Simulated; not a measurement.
# Cl8Ag2Au2, PBE: a self-consistent calculation at fixed positions

Program: an electronic-structure code (development build), plane waves with its own PAW datasets. The cell matches entry 7209314 of the Crystallography Open Database, at 0.974 times its volume per atom.

## Input

Lengths are in Å, energies in eV and positions fractional. Keys for the starting density, mixing and convergence are left out.

```yaml
crystal:
  lattice:
    - [0.0, 4.064971, 0.0]
    - [3.046974, -2.032485, 5.457657]
    - [10.059856, 2.032485, -5.457657]
  atoms:
    - { symbol: Cl, position: [0.3042, 0.1299, 0.1467] }
    - { symbol: Cl, position: [0.821, 0.3701, 0.3533] }
    - { symbol: Cl, position: [0.6958, 0.8701, 0.8533] }
    - { symbol: Cl, position: [0.179, 0.6299, 0.6467] }
    - { symbol: Cl, position: [0.2339, 0.3246, 0.9112] }
    - { symbol: Cl, position: [0.3205, 0.1754, 0.5888] }
    - { symbol: Cl, position: [0.7661, 0.6754, 0.0888] }
    - { symbol: Cl, position: [0.6795, 0.8246, 0.4112] }
    - { symbol: Ag, position: [0.7415, 0.25, 0.75] }
    - { symbol: Ag, position: [0.2585, 0.75, 0.25] }
    - { symbol: Au, position: [0.0, 0.0, 0.0] }
    - { symbol: Au, position: [0.5, 0.5, 0.5] }
kpoints:
  mp_grid: { grid: [5, 3, 2], shift: [0.5, 0.0, 0.5] }
magnetization:
  spin_polarized: false
scf:
  occupations: { method: fermi_dirac }
  lower_state_search: "off"
hamiltonian:
  pseudopotentials: { kind: paw }
  xc: pbe
basis:
  ecutwfc: 420
```

## Result

- Free energy: -50119.8960 eV per cell, -4176.6580 eV per atom (its zero depends on the PAW datasets)
- Energy extrapolated to zero smearing: -50119.8934 eV per cell
- Valence electrons: 132
- k-points at the start of the run: 15
- Spin: not polarised

Electrons near each atom are the smooth valence density's integral over a sphere (radii in Å: Cl 1.28, Ag 1.40, Au 1.40). The spheres may overlap, only waves up to 11 Å⁻¹ are summed, and the values aren't ionic charges.

| Atom | Electrons |
|---|---|
| Cl 1 | 6.24 |
| Cl 2 | 6.24 |
| Cl 3 | 6.24 |
| Cl 4 | 6.24 |
| Cl 5 | 6.26 |
| Cl 6 | 6.26 |
| Cl 7 | 6.26 |
| Cl 8 | 6.26 |
| Ag 9 | 17.86 |
| Ag 10 | 17.86 |
| Au 11 | 18.13 |
| Au 12 | 18.13 |

Long-wave Fourier components of the smooth valence density, as its integral over the cell times exp(-iG·r), in electrons:

| h k l | d, Å | Re | Im |
|---|---|---|---|
| 0 0 2 | 5.722 | 3.06 | 0.00 |
| 0 1 1 | 5.513 | 63.6 | 0.00 |
| 0 1 -1 | 5.458 | 2.11 | 0.00 |
| 1 -1 0 | 3.814 | 7.00 | 0.00 |
| 1 0 1 | 3.814 | 7.00 | 0.00 |
| 1 0 0 | 3.809 | -3.59 | 0.00 |
| 1 -1 1 | 3.809 | 3.59 | 0.00 |
| 1 0 2 | 3.454 | -13.9 | 0.00 |
| 1 -1 -1 | 3.454 | 13.9 | 0.00 |
| 1 0 -1 | 3.443 | 45.2 | 0.00 |
| 1 -1 2 | 3.443 | 45.2 | 0.00 |
| 0 1 3 | 3.274 | -1.90 | 0.00 |
| 0 1 -3 | 3.239 | 32.6 | 0.00 |
| 0 2 0 | 3.125 | -11.7 | 0.00 |

This state isn't known to be the ground state.
